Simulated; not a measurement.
# NiMn3N, a composed functional: a self-consistent calculation at fixed positions

Program: an electronic-structure code (development build), plane waves with its own PAW datasets. The cell is strained, with displaced atoms. It was generated, and needn't be a real material.

## Input

Lengths are in Å, energies in eV and positions fractional. Keys for the starting density, mixing and convergence are left out.

```yaml
crystal:
  lattice:
    - [3.828861, 0.012935, 0.032197]
    - [0.012935, 3.842924, 0.031056]
    - [0.032197, 0.031056, 3.856837]
  atoms:
    - { symbol: Ni, position: [0.980419, 0.01827, 0.916304], spin: 2.0 }
    - { symbol: Mn, position: [0.981648, 0.480148, 0.51969], spin: 4.5 }
    - { symbol: Mn, position: [0.447047, 0.043044, 0.476507], spin: 4.5 }
    - { symbol: Mn, position: [0.500222, 0.60113, 0.011777], spin: 4.5 }
    - { symbol: "N", position: [0.560833, 0.466478, 0.49507], spin: 0.0 }
kpoints:
  mp_grid: { grid: [5, 5, 5], shift: [0, 0, 0] }
magnetization:
  spin_polarized: true
scf:
  occupations: { method: fermi_dirac }
hamiltonian:
  pseudopotentials: { kind: paw }
  xc:
    exchange: pbe
    correlation: pbe
    exx: { coeff: 0.417, omega: 0.318 }
basis:
  ecutwfc: 420
```

## Result

- Free energy: -17912.6433 eV per cell, -3582.5287 eV per atom (its zero depends on the PAW datasets)
- Energy extrapolated to zero smearing: -17912.6269 eV per cell
- Valence electrons: 68
- k-points at the start of the run: 63
- Spin: collinear
- Total spin moment of the cell: about 4.7 μB

Electrons near each atom are the smooth valence density's integral over a sphere (radii in Å: Ni 1.38, Mn 1.40, N 1.02). The spheres may overlap, only waves up to 11 Å⁻¹ are summed, and the values aren't ionic charges. The spin moments are the program's own, from other spheres that don't overlap.

| Atom | Electrons | Spin moment, μB |
|---|---|---|
| Ni 1 | 17.79 | 0.94 |
| Mn 2 | 15.57 | 2.86 |
| Mn 3 | 15.30 | -3.10 |
| Mn 4 | 14.78 | 3.65 |
| N 5 | 5.63 | -0.05 |

Long-wave Fourier components of the smooth valence density, as the integral over the cell of the density times exp(-iG·r), in electrons:

| h k l | d, Å | Re | Im |
|---|---|---|---|
| 0 0 1 | 3.856 | -2.52 | 6.34 |
| 0 1 0 | 3.842 | 1.36 | -0.20 |
| 1 0 0 | 3.828 | 0.13 | 0.86 |
| 0 1 1 | 2.744 | 7.73 | 13.6 |
| 1 0 1 | 2.740 | 2.49 | 12.1 |
| 1 1 0 | 2.721 | 4.74 | -9.19 |
| 1 -1 0 | 2.703 | 5.31 | 1.51 |
| 0 1 -1 | 2.700 | 5.82 | 4.34 |
| 1 0 -1 | 2.694 | 5.16 | -7.62 |
| 1 1 1 | 2.248 | 30.2 | 3.46 |
| 1 -1 1 | 2.214 | 27.3 | 18.2 |
| 1 -1 -1 | 2.213 | 30.7 | 8.23 |
| 1 1 -1 | 2.199 | 30.1 | -7.24 |
| 0 0 2 | 1.928 | 28.2 | 8.24 |

This state isn't known to be the ground state.
